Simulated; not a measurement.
# ILi4O6K, a composed functional: a self-consistent calculation at fixed positions

Program: an electronic-structure code (development build), plane waves with its own PAW datasets. The cell is a known structure type with other elements put in, at an estimated volume. It was generated, and needn't be a real material.

## Input

Lengths are in Å, energies in eV and positions fractional. Keys for the starting density, mixing and convergence are left out.

```yaml
crystal:
  lattice:
    - [2.464845, 4.269234, 0.0]
    - [-2.464845, 4.269234, 0.0]
    - [0.0, 0.0, 8.565688]
  atoms:
    - { symbol: I, position: [0.0, 0.0, 0.0] }
    - { symbol: Li, position: [0.3333, 0.3334, 0.215] }
    - { symbol: Li, position: [0.6666, 0.6667, 0.215] }
    - { symbol: Li, position: [0.3333, 0.3334, 0.785] }
    - { symbol: Li, position: [0.6667, 0.6667, 0.785] }
    - { symbol: O, position: [0.5, 0.5, 0.323] }
    - { symbol: O, position: [0.5, 0.0, 0.323] }
    - { symbol: O, position: [0.0, 0.5, 0.323] }
    - { symbol: O, position: [0.0, 0.5, 0.677] }
    - { symbol: O, position: [0.5, 0.0, 0.677] }
    - { symbol: O, position: [0.5, 0.5, 0.677] }
    - { symbol: K, position: [0.0, 0.0, 0.5] }
kpoints:
  mp_grid: { grid: [4, 4, 2], shift: [0.0, 0.0, 0.5] }
magnetization:
  spin_polarized: false
scf:
  occupations: { method: gaussian, width: 0.0119 }
  lower_state_search: "off"
hamiltonian:
  pseudopotentials: { kind: paw }
  xc: { exchange: { b88: 0.52, rpw86: 0.48 }, correlation: pbe }
basis:
  ecutwfc: 420
```

## Result

- Free energy: -13332.6446 eV per cell, -1111.0537 eV per atom (its zero depends on the PAW datasets)
- Energy extrapolated to zero smearing: -13332.6423 eV per cell
- Valence electrons: 74
- k-points at the start of the run: 10
- Spin: not polarised

Electrons near each atom are the smooth valence density's integral over a sphere (radii in Å: I 1.40, Li 1.40, O 0.95, K 1.40). The spheres may overlap, only waves up to 11 Å⁻¹ are summed, and the values aren't ionic charges.

| Atom | Electrons |
|---|---|
| I 1 | 15.03 |
| Li 2 | 5.15 |
| Li 3 | 5.15 |
| Li 4 | 5.15 |
| Li 5 | 5.15 |
| O 6 | 5.34 |
| O 7 | 5.34 |
| O 8 | 5.34 |
| O 9 | 5.34 |
| O 10 | 5.34 |
| O 11 | 5.34 |
| K 12 | 7.85 |

Long-wave Fourier components of the smooth valence density, as its integral over the cell times exp(-iG·r), in electrons:

| h k l | d, Å | Re | Im |
|---|---|---|---|
| 0 0 1 | 8.566 | -5.69 | 0.00 |
| 0 0 2 | 4.283 | -7.57 | 0.00 |
| 0 1 0 | 4.269 | 4.51 | 0.00 |
| 1 0 0 | 4.269 | 4.52 | 0.00 |
| 1 1 0 | 4.269 | 4.52 | 0.00 |
| 0 1 1 | 3.821 | 9.57 | 0.00 |
| 0 1 -1 | 3.821 | 9.57 | 0.00 |
| 1 0 1 | 3.821 | 9.57 | 0.00 |
| 1 0 -1 | 3.821 | 9.57 | 0.00 |
| 1 1 1 | 3.821 | 9.57 | 0.00 |
| 1 1 -1 | 3.821 | 9.57 | 0.00 |
| 0 1 2 | 3.024 | 24.1 | 0.00 |
| 0 1 -2 | 3.024 | 24.1 | 0.00 |
| 1 0 2 | 3.024 | 24.1 | 0.00 |

This state isn't known to be the ground state.
